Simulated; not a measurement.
# O6Hg3Cs6, a composed functional: a self-consistent calculation at fixed positions

Program: an electronic-structure code (development build), plane waves with its own PAW datasets. The cell is a slab in vacuum. It was generated, and needn't be a real material.

## Input

Lengths are in Å, energies in eV and positions fractional. Keys for the starting density, mixing and convergence are left out.

```yaml
crystal:
  lattice:
    - [4.342381, 0.0, 0.0]
    - [2.279199, 7.472167, 0.0]
    - [0.0, 0.0, 19.851363]
  atoms:
    - { symbol: O, position: [0.157208, 0.742749, 0.007005] }
    - { symbol: O, position: [0.040112, 0.922112, 0.227848] }
    - { symbol: O, position: [0.854759, 0.074758, 0.423999] }
    - { symbol: O, position: [0.75691, 0.453391, 0.153468] }
    - { symbol: O, position: [0.722147, 0.610372, 0.381491] }
    - { symbol: O, position: [0.679496, 0.761362, 0.58557] }
    - { symbol: Hg, position: [0.915152, 0.205336, 0.194251] }
    - { symbol: Hg, position: [0.873132, 0.344493, 0.404104] }
    - { symbol: Hg, position: [0.765963, 0.510451, 0.610759] }
    - { symbol: Cs, position: [0.312584, 0.368013, 0.063579] }
    - { symbol: Cs, position: [0.236453, 0.54431, 0.270144] }
    - { symbol: Cs, position: [0.140585, 0.745372, 0.4817] }
    - { symbol: Cs, position: [0.639768, 0.757073, 0.113245] }
    - { symbol: Cs, position: [0.53982, 0.975563, 0.334147] }
    - { symbol: Cs, position: [0.457403, 0.133273, 0.540854] }
kpoints:
  mp_grid: { grid: [4, 3, 1], shift: [0.0, 0.5, 0.0] }
magnetization:
  spin_polarized: false
scf:
  occupations: { method: cold, width: 0.0614 }
  lower_state_search: "off"
hamiltonian:
  pseudopotentials: { kind: paw }
  xc: { exchange: r2scan, correlation: pbe }
basis:
  ecutwfc: 500
```

## Result

- Free energy: -78995.6951 eV per cell, -5266.3797 eV per atom (its zero depends on the PAW datasets)
- Energy extrapolated to zero smearing: -78995.6942 eV per cell
- Valence electrons: 150
- k-points at the start of the run: 7
- Spin: not polarised

Electrons near each atom are the smooth valence density's integral over a sphere (radii in Å: O 0.95, Hg 1.40, Cs 1.40). The spheres may overlap, only waves up to 11 Å⁻¹ are summed, and the values aren't ionic charges.

| Atom | Electrons |
|---|---|
| O 1 | 5.34 |
| O 2 | 5.49 |
| O 3 | 5.58 |
| O 4 | 5.65 |
| O 5 | 5.57 |
| O 6 | 5.59 |
| Hg 7 | 18.63 |
| Hg 8 | 18.64 |
| Hg 9 | 18.68 |
| Cs 10 | 6.72 |
| Cs 11 | 6.70 |
| Cs 12 | 6.73 |
| Cs 13 | 6.75 |
| Cs 14 | 6.75 |
| Cs 15 | 6.70 |

Long-wave Fourier components of the smooth valence density, as its integral over the cell times exp(-iG·r), in electrons:

| h k l | d, Å | Re | Im |
|---|---|---|---|
| 0 0 1 | 19.851 | -37.2 | -56.0 |
| 0 0 2 | 9.926 | 10.3 | -22.0 |
| 0 1 0 | 7.472 | -22.6 | -10.1 |
| 0 1 1 | 6.993 | -9.72 | -3.41 |
| 0 1 -1 | 6.993 | 26.2 | 10.0 |
| 0 0 3 | 6.617 | -4.84 | 2.23 |
| 0 1 2 | 5.970 | -2.45 | 23.8 |
| 0 1 -2 | 5.970 | -12.2 | -2.26 |
| 0 0 4 | 4.963 | -25.0 | 11.3 |
| 0 1 3 | 4.954 | -24.5 | 17.0 |
| 0 1 -3 | 4.954 | -5.68 | 11.9 |
| 1 1 0 | 4.186 | 9.49 | -33.4 |
| 1 0 0 | 4.154 | 23.0 | 38.5 |
| 0 1 4 | 4.134 | 50.1 | 13.0 |

This state isn't known to be the ground state.
